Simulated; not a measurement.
# B4Ni16La3, r2SCAN: a self-consistent calculation at fixed positions

Program: an electronic-structure code (development build), plane waves with its own PAW datasets. The cell is a crystal's, with a point defect. It was generated, and needn't be a real material.

## Input

Lengths are in Å, energies in eV and positions fractional. Keys for the starting density, mixing and convergence are left out.

```yaml
crystal:
  lattice:
    - [5.246143, -0.034897, -0.039638]
    - [-0.060433, 8.874815, -0.066395]
    - [-0.053305, -0.051551, 6.951042]
  atoms:
    - { symbol: B, position: [0.000298, 0.332853, 0.496488] }
    - { symbol: B, position: [0.492731, 0.827731, 0.497593] }
    - { symbol: B, position: [0.492346, 0.162377, 0.497968] }
    - { symbol: B, position: [0.013964, 0.667998, 0.496635] }
    - { symbol: Ni, position: [0.99359, 0.500347, 0.256708] }
    - { symbol: Ni, position: [0.506224, 0.998272, 0.249656] }
    - { symbol: Ni, position: [0.748676, 0.751634, 0.25747] }
    - { symbol: Ni, position: [0.246183, 0.250173, 0.253125] }
    - { symbol: Ni, position: [0.755905, 0.251028, 0.248056] }
    - { symbol: Ni, position: [0.260609, 0.759138, 0.253203] }
    - { symbol: Ni, position: [0.747634, 0.248177, 0.747875] }
    - { symbol: Ni, position: [0.258812, 0.750129, 0.738327] }
    - { symbol: Ni, position: [0.749544, 0.756823, 0.744538] }
    - { symbol: Ni, position: [0.256443, 0.250235, 0.745732] }
    - { symbol: Ni, position: [0.994113, 0.504706, 0.742155] }
    - { symbol: Ni, position: [0.495192, 0.99728, 0.743877] }
    - { symbol: Ni, position: [0.003699, 0.332908, 0.998268] }
    - { symbol: Ni, position: [0.50535, 0.831585, 0.001307] }
    - { symbol: Ni, position: [0.499155, 0.16809, 0.000284] }
    - { symbol: Ni, position: [0.004991, 0.666824, 0.006344] }
    - { symbol: La, position: [0.997962, 0.999971, 0.496938] }
    - { symbol: La, position: [0.501717, 0.499706, 0.498938] }
    - { symbol: La, position: [0.994709, 0.994005, 0.005025] }
kpoints:
  mp_grid: { grid: [4, 2, 3], shift: [0.5, 0.0, 0.0] }
magnetization:
  spin_polarized: false
scf:
  occupations: { method: cold, width: 0.0124 }
  lower_state_search: "off"
hamiltonian:
  pseudopotentials: { kind: paw }
  xc: r2scan
basis:
  ecutwfc: 500
```

## Result

- Free energy: -112944.3778 eV per cell, -4910.6251 eV per atom (its zero depends on the PAW datasets)
- Energy extrapolated to zero smearing: -112944.3778 eV per cell
- Valence electrons: 333
- k-points at the start of the run: 12
- Spin: not polarised

Electrons near each atom are the smooth valence density's integral over a sphere (radii in Å: B 1.15, Ni 1.38, La 1.40). The spheres may overlap, only waves up to 11 Å⁻¹ are summed, and the values aren't ionic charges.

| Atom | Electrons |
|---|---|
| B 1 | 2.59 |
| B 2 | 2.65 |
| B 3 | 2.59 |
| B 4 | 2.60 |
| Ni 5 | 17.84 |
| Ni 6 | 17.98 |
| Ni 7 | 17.86 |
| Ni 8 | 17.85 |
| Ni 9 | 17.86 |
| Ni 10 | 17.93 |
| Ni 11 | 17.81 |
| Ni 12 | 17.87 |
| Ni 13 | 17.82 |
| Ni 14 | 17.80 |
| Ni 15 | 17.77 |
| Ni 16 | 17.92 |
| Ni 17 | 17.91 |
| Ni 18 | 18.04 |
| Ni 19 | 17.99 |
| Ni 20 | 17.87 |
| La 21 | 8.29 |
| La 22 | 8.23 |
| La 23 | 8.36 |

Long-wave Fourier components of the smooth valence density, as its integral over the cell times exp(-iG·r), in electrons:

| h k l | d, Å | Re | Im |
|---|---|---|---|
| 0 1 0 | 8.873 | 11.3 | 1.44 |
| 0 0 1 | 6.950 | 43.0 | -1.41 |
| 0 1 -1 | 5.512 | 8.08 | -1.62 |
| 0 1 1 | 5.432 | 8.58 | -2.18 |
| 1 0 0 | 5.245 | 5.43 | 1.06 |
| 1 -1 0 | 4.543 | -78.0 | 1.80 |
| 1 1 0 | 4.489 | -78.6 | -2.10 |
| 0 2 0 | 4.437 | -79.1 | 3.65 |
| 1 0 -1 | 4.218 | 4.34 | 3.04 |
| 1 0 1 | 4.156 | 6.37 | -1.26 |
| 1 -1 -1 | 3.812 | -30.8 | 0.47 |
| 1 1 -1 | 3.807 | -27.4 | 1.04 |
| 1 -1 1 | 3.793 | -28.4 | 0.67 |
| 0 2 -1 | 3.765 | -32.2 | 0.41 |

This state isn't known to be the ground state.
